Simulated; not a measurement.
# Sn3Mg6, PBE: a self-consistent calculation at fixed positions

Program: an electronic-structure code (development build), plane waves with its own PAW datasets. The cell is a slab in vacuum. It was generated, and needn't be a real material.

## Input

Lengths are in Å, energies in eV and positions fractional. Keys for the starting density, mixing and convergence are left out.

```yaml
crystal:
  lattice:
    - [4.87152, 0.0, 0.0]
    - [-2.550927, 4.236364, 0.0]
    - [0.0, 0.0, 22.674538]
  atoms:
    - { symbol: Sn, position: [0.856853, 0.163507, 0.085835] }
    - { symbol: Sn, position: [0.566498, 0.499707, 0.265792] }
    - { symbol: Sn, position: [0.273152, 0.809207, 0.439031] }
    - { symbol: Mg, position: [0.53983, 0.500231, 0.130075] }
    - { symbol: Mg, position: [0.250806, 0.818716, 0.307117] }
    - { symbol: Mg, position: [0.954659, 0.168484, 0.483108] }
    - { symbol: Mg, position: [0.174208, 0.816124, 0.044502] }
    - { symbol: Mg, position: [0.88852, 0.160744, 0.215076] }
    - { symbol: Mg, position: [0.602096, 0.496863, 0.398161] }
kpoints:
  mp_grid: { grid: [4, 4, 1], shift: [0.0, 0.0, 0.0] }
magnetization:
  spin_polarized: false
scf:
  occupations: { method: fermi_dirac, width: 0.0274 }
  lower_state_search: "off"
hamiltonian:
  pseudopotentials: { kind: paw }
  xc: pbe
basis:
  ecutwfc: 420
```

## Result

- Free energy: -29615.3733 eV per cell, -3290.5970 eV per atom (its zero depends on the PAW datasets)
- Energy extrapolated to zero smearing: -29615.3698 eV per cell
- Valence electrons: 102
- k-points at the start of the run: 10
- Spin: not polarised

Electrons near each atom are the smooth valence density's integral over a sphere (radii in Å: Sn 1.40, Mg 1.40). The spheres may overlap, only waves up to 11 Å⁻¹ are summed, and the values aren't ionic charges.

| Atom | Electrons |
|---|---|
| Sn 1 | 12.34 |
| Sn 2 | 12.36 |
| Sn 3 | 12.34 |
| Mg 4 | 8.80 |
| Mg 5 | 8.81 |
| Mg 6 | 8.75 |
| Mg 7 | 8.76 |
| Mg 8 | 8.79 |
| Mg 9 | 8.82 |

Long-wave Fourier components of the smooth valence density, as its integral over the cell times exp(-iG·r), in electrons:

| h k l | d, Å | Re | Im |
|---|---|---|---|
| 0 0 1 | 22.674 | -5.16 | -62.0 |
| 0 0 2 | 11.337 | 6.60 | -1.10 |
| 0 0 3 | 7.558 | -6.18 | -24.9 |
| 0 0 4 | 5.669 | 7.36 | -2.87 |
| 0 0 5 | 4.535 | -14.3 | -31.6 |
| 1 -1 0 | 4.272 | -1.81 | 2.50 |
| 0 1 0 | 4.236 | -2.60 | 1.47 |
| 1 -1 1 | 4.199 | 0.68 | -1.28 |
| 1 -1 -1 | 4.199 | 2.06 | 7.01 |
| 1 0 0 | 4.173 | -1.39 | 1.18 |
| 0 1 1 | 4.164 | 2.46 | 1.49 |
| 0 1 -1 | 4.164 | 1.64 | -14.9 |
| 1 0 1 | 4.104 | 9.55 | 16.8 |
| 1 0 -1 | 4.104 | 0.34 | 0.16 |

This state isn't known to be the ground state.
